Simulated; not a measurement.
# BiAgCs2Br6, PBE: a self-consistent calculation at fixed positions

Program: an electronic-structure code (development build), plane waves with its own PAW datasets. The cell is strained, with displaced atoms. It was generated, and needn't be a real material.

## Input

Lengths are in Å, energies in eV and positions fractional. Keys for the starting density, mixing and convergence are left out.

```yaml
crystal:
  lattice:
    - [-0.093207, 5.621851, 5.505799]
    - [5.889601, -0.049037, 5.461629]
    - [5.85481, 5.54289, -0.014247]
  atoms:
    - { symbol: Bi, position: [0.018125, 0.979275, 0.042659] }
    - { symbol: Ag, position: [0.51662, 0.500293, 0.497621] }
    - { symbol: Cs, position: [0.262828, 0.233938, 0.257148] }
    - { symbol: Cs, position: [0.744958, 0.771086, 0.725124] }
    - { symbol: Br, position: [0.258572, 0.737817, 0.251781] }
    - { symbol: Br, position: [0.263666, 0.747809, 0.766919] }
    - { symbol: Br, position: [0.771605, 0.266367, 0.735545] }
    - { symbol: Br, position: [0.724896, 0.251265, 0.276691] }
    - { symbol: Br, position: [0.2727, 0.194432, 0.770344] }
    - { symbol: Br, position: [0.718568, 0.750947, 0.298024] }
kpoints:
  mp_grid: { grid: [3, 3, 3], shift: [0.0, 0.0, 0.5] }
magnetization:
  spin_polarized: false
scf:
  occupations: { method: fermi_dirac }
  lower_state_search: "off"
hamiltonian:
  pseudopotentials: { kind: paw }
  xc: pbe
basis:
  ecutwfc: 420
```

## Result

- Free energy: -48038.2002 eV per cell, -4803.8200 eV per atom (its zero depends on the PAW datasets)
- Energy extrapolated to zero smearing: -48038.2001 eV per cell
- Valence electrons: 94
- k-points at the start of the run: 14
- Spin: not polarised

Electrons near each atom are the smooth valence density's integral over a sphere (radii in Å: Bi 1.40, Ag 1.40, Cs 1.40, Br 1.40). The spheres may overlap, only waves up to 11 Å⁻¹ are summed, and the values aren't ionic charges.

| Atom | Electrons |
|---|---|
| Bi 1 | 12.69 |
| Ag 2 | 17.95 |
| Cs 3 | 6.67 |
| Cs 4 | 6.68 |
| Br 5 | 6.16 |
| Br 6 | 6.04 |
| Br 7 | 6.07 |
| Br 8 | 6.06 |
| Br 9 | 6.12 |
| Br 10 | 6.15 |

Long-wave Fourier components of the smooth valence density, as its integral over the cell times exp(-iG·r), in electrons:

| h k l | d, Å | Re | Im |
|---|---|---|---|
| 1 0 0 | 6.621 | -8.31 | 0.40 |
| 0 1 0 | 6.552 | -2.23 | 1.95 |
| 0 0 1 | 6.503 | -8.36 | -3.29 |
| 1 1 1 | 6.483 | -1.37 | -1.53 |
| 0 1 1 | 5.918 | 26.9 | -0.63 |
| 1 0 1 | 5.606 | 26.0 | -8.86 |
| 1 1 0 | 5.491 | 26.9 | -3.98 |
| 1 -1 0 | 4.115 | 24.8 | -4.82 |
| 1 0 -1 | 4.045 | 25.9 | -5.71 |
| 1 1 2 | 4.025 | 23.9 | -5.11 |
| 1 2 1 | 4.005 | 25.6 | -3.76 |
| 2 1 1 | 3.933 | 24.3 | -5.71 |
| 0 1 -1 | 3.912 | 24.8 | 1.38 |
| 1 -1 -1 | 3.559 | -6.12 | 1.82 |

This state isn't known to be the ground state.
